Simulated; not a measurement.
# Co3B2Al, PBE: a self-consistent calculation at fixed positions

Program: an electronic-structure code (development build), plane waves with its own PAW datasets. The cell is a known structure type with other elements put in, then strained and with its atoms displaced. It was generated, and needn't be a real material.

## Input

Lengths are in Å, energies in eV and positions fractional. Keys for the starting density, mixing and convergence are left out.

```yaml
crystal:
  lattice:
    - [4.915278, 0.020183, -0.002468]
    - [-2.44016, 4.220297, 0.016504]
    - [-0.001464, 0.010461, 2.9006]
  atoms:
    - { symbol: Co, position: [0.491203, 0.010234, 0.516104] }
    - { symbol: Co, position: [0.491429, 0.491336, 0.530444] }
    - { symbol: Co, position: [0.981775, 0.516474, 0.508369] }
    - { symbol: B, position: [0.36101, 0.678593, 0.982191] }
    - { symbol: B, position: [0.686953, 0.316878, 0.003244] }
    - { symbol: Al, position: [0.005085, 0.992455, 0.997201] }
kpoints:
  mp_grid: { grid: [4, 4, 6], shift: [0.5, 0.0, 0.0] }
magnetization:
  spin_polarized: false
scf:
  occupations: { method: fermi_dirac }
  lower_state_search: "off"
hamiltonian:
  pseudopotentials: { kind: paw }
  xc: pbe
basis:
  ecutwfc: 420
```

## Result

- Free energy: -16228.8539 eV per cell, -2704.8090 eV per atom (its zero depends on the PAW datasets)
- Energy extrapolated to zero smearing: -16228.7992 eV per cell
- Valence electrons: 60
- k-points at the start of the run: 48
- Spin: not polarised

Electrons near each atom are the smooth valence density's integral over a sphere (radii in Å: Co 1.39, B 1.15, Al 1.40). The spheres may overlap, only waves up to 11 Å⁻¹ are summed, and the values aren't ionic charges.

| Atom | Electrons |
|---|---|
| Co 1 | 17.69 |
| Co 2 | 17.51 |
| Co 3 | 17.54 |
| B 4 | 3.18 |
| B 5 | 3.37 |
| Al 6 | 1.90 |

Long-wave Fourier components of the smooth valence density, as its integral over the cell times exp(-iG·r), in electrons:

| h k l | d, Å | Re | Im |
|---|---|---|---|
| 1 0 0 | 4.265 | -15.4 | 0.37 |
| 1 -1 0 | 4.235 | -15.0 | -4.62 |
| 0 1 0 | 4.230 | -14.9 | -0.19 |
| 0 0 1 | 2.901 | -34.0 | 4.46 |
| 2 -1 0 | 2.458 | -8.93 | -3.04 |
| 1 1 0 | 2.455 | -9.42 | 0.89 |
| 1 -2 0 | 2.437 | -9.73 | 1.67 |
| 1 0 1 | 2.401 | 10.1 | -2.66 |
| 0 1 1 | 2.400 | 10.1 | -1.47 |
| 1 -1 -1 | 2.398 | 9.69 | 3.43 |
| 1 0 -1 | 2.396 | 9.69 | 2.78 |
| 1 -1 1 | 2.388 | 9.95 | 4.21 |
| 0 1 -1 | 2.384 | 10.0 | 1.74 |
| 2 0 0 | 2.133 | 29.2 | 4.69 |

This state isn't known to be the ground state.
